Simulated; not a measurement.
# Re2Cd2O8, r2SCAN: a self-consistent calculation at fixed positions

Program: an electronic-structure code (development build), plane waves with its own PAW datasets. The cell is a known structure type with other elements put in, at an estimated volume. It was generated, and needn't be a real material.

## Input

Lengths are in Å, energies in eV and positions fractional. Keys for the starting density, mixing and convergence are left out.

```yaml
crystal:
  lattice:
    - [5.15867, 0.0, 0.0]
    - [0.0, 6.049852, 0.0]
    - [-0.262982, 0.0, 5.451076]
  atoms:
    - { symbol: Re, position: [0.0, 0.16966, 0.25] }
    - { symbol: Re, position: [0.0, 0.83034, 0.75] }
    - { symbol: Cd, position: [0.5, 0.6811, 0.25] }
    - { symbol: Cd, position: [0.5, 0.3189, 0.75] }
    - { symbol: O, position: [0.2078, 0.1056, 0.9375] }
    - { symbol: O, position: [0.7922, 0.1056, 0.5625] }
    - { symbol: O, position: [0.7922, 0.8944, 0.0625] }
    - { symbol: O, position: [0.2078, 0.8944, 0.4375] }
    - { symbol: O, position: [0.2595, 0.3712, 0.3881] }
    - { symbol: O, position: [0.7405, 0.3712, 0.1119] }
    - { symbol: O, position: [0.7405, 0.6288, 0.6119] }
    - { symbol: O, position: [0.2595, 0.6288, 0.8881] }
kpoints:
  mp_grid: { grid: [4, 3, 4], shift: [0.0, 0.5, 0.0] }
magnetization:
  spin_polarized: false
scf:
  occupations: { method: fermi_dirac }
  lower_state_search: "off"
hamiltonian:
  pseudopotentials: { kind: paw }
  xc: r2scan
basis:
  ecutwfc: 500
```

## Result

- Free energy: -42841.4210 eV per cell, -3570.1184 eV per atom (its zero depends on the PAW datasets)
- Energy extrapolated to zero smearing: -42841.3116 eV per cell
- Valence electrons: 118
- k-points at the start of the run: 20
- Spin: not polarised

Electrons near each atom are the smooth valence density's integral over a sphere (radii in Å: Re 1.40, Cd 1.40, O 0.95). The spheres may overlap, only waves up to 11 Å⁻¹ are summed, and the values aren't ionic charges.

| Atom | Electrons |
|---|---|
| Re 1 | 13.58 |
| Re 2 | 13.58 |
| Cd 3 | 18.58 |
| Cd 4 | 18.58 |
| O 5 | 5.61 |
| O 6 | 5.61 |
| O 7 | 5.61 |
| O 8 | 5.61 |
| O 9 | 5.61 |
| O 10 | 5.61 |
| O 11 | 5.61 |
| O 12 | 5.61 |

Long-wave Fourier components of the smooth valence density, as its integral over the cell times exp(-iG·r), in electrons:

| h k l | d, Å | Re | Im |
|---|---|---|---|
| 0 1 0 | 6.050 | -0.70 | 0.00 |
| 1 0 0 | 5.153 | -6.36 | 0.00 |
| 0 1 1 | 4.050 | 5.92 | 0.00 |
| 0 1 -1 | 4.050 | -5.92 | 0.00 |
| 1 1 0 | 3.923 | 27.5 | 0.00 |
| 1 -1 0 | 3.923 | 27.5 | 0.00 |
| 1 1 -1 | 3.241 | 38.8 | 0.00 |
| 1 -1 -1 | 3.241 | -38.8 | 0.00 |
| 1 1 1 | 3.130 | -37.8 | 0.00 |
| 1 -1 1 | 3.130 | 37.8 | 0.00 |
| 0 2 0 | 3.025 | -22.6 | 0.00 |
| 0 0 2 | 2.725 | -24.9 | 0.00 |
| 0 2 1 | 2.645 | -13.9 | 0.00 |
| 0 2 -1 | 2.645 | 13.9 | 0.00 |

This state isn't known to be the ground state.
